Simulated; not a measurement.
# Cu2As2S7, PBE: a self-consistent calculation at fixed positions

Program: an electronic-structure code (development build), plane waves with its own PAW datasets. The cell is a known structure type with other elements put in, then strained and with its atoms displaced. It was generated, and needn't be a real material.

## Input

Lengths are in Å, energies in eV and positions fractional. Keys for the starting density, mixing and convergence are left out.

```yaml
crystal:
  lattice:
    - [4.295953, 5.010108, -0.063051]
    - [4.253096, -4.973355, 0.03582]
    - [2.041859, 0.063253, -5.498049]
  atoms:
    - { symbol: Cu, position: [0.326532, 0.677237, 0.520758] }
    - { symbol: Cu, position: [0.68465, 0.299519, 0.555077] }
    - { symbol: As, position: [0.195833, 0.201913, 0.087732] }
    - { symbol: As, position: [0.817958, 0.766737, 0.927803] }
    - { symbol: S, position: [0.946835, 0.972969, 0.024109] }
    - { symbol: S, position: [0.383837, 0.381378, 0.719207] }
    - { symbol: S, position: [0.602748, 0.595619, 0.229593] }
    - { symbol: S, position: [0.35266, 0.10222, 0.355908] }
    - { symbol: S, position: [0.922458, 0.618443, 0.703801] }
    - { symbol: S, position: [0.614595, 0.955206, 0.686025] }
    - { symbol: S, position: [0.093628, 0.387335, 0.287326] }
kpoints:
  mp_grid: { grid: [3, 3, 4], shift: [0.0, 0.5, 0.0] }
magnetization:
  spin_polarized: false
scf:
  occupations: { method: methfessel_paxton, width: 0.0303 }
  lower_state_search: "off"
hamiltonian:
  pseudopotentials: { kind: paw }
  xc: pbe
basis:
  ecutwfc: 420
```

## Result

- Free energy: -29267.8472 eV per cell, -2660.7134 eV per atom (its zero depends on the PAW datasets)
- Energy extrapolated to zero smearing: -29267.8472 eV per cell
- Valence electrons: 110
- k-points at the start of the run: 19
- Spin: not polarised

Electrons near each atom are the smooth valence density's integral over a sphere (radii in Å: Cu 1.40, As 1.40, S 1.32). The spheres may overlap, only waves up to 11 Å⁻¹ are summed, and the values aren't ionic charges.

| Atom | Electrons |
|---|---|
| Cu 1 | 18.41 |
| Cu 2 | 18.60 |
| As 3 | 14.97 |
| As 4 | 15.97 |
| S 5 | 6.33 |
| S 6 | 5.56 |
| S 7 | 5.65 |
| S 8 | 5.27 |
| S 9 | 5.79 |
| S 10 | 5.27 |
| S 11 | 5.57 |

Long-wave Fourier components of the smooth valence density, as its integral over the cell times exp(-iG·r), in electrons:

| h k l | d, Å | Re | Im |
|---|---|---|---|
| 1 0 0 | 6.248 | -6.49 | 0.38 |
| 0 1 0 | 6.241 | -9.27 | -1.56 |
| 0 0 1 | 5.491 | -13.6 | 6.84 |
| 1 -1 0 | 4.991 | 9.85 | -1.09 |
| 1 0 1 | 4.874 | 8.97 | -0.56 |
| 0 1 1 | 4.790 | 7.28 | 0.64 |
| 1 1 0 | 4.002 | 3.39 | 3.30 |
| 1 1 1 | 3.964 | -56.0 | 5.30 |
| 1 -1 1 | 3.730 | 48.4 | -12.9 |
| 0 1 -1 | 3.674 | 26.6 | 5.98 |
| 1 -1 -1 | 3.657 | 38.7 | 4.92 |
| 1 0 -1 | 3.640 | 40.2 | 6.88 |
| 2 0 1 | 3.127 | -2.78 | -2.66 |
| 2 0 0 | 3.124 | -27.7 | 4.02 |

This state isn't known to be the ground state.
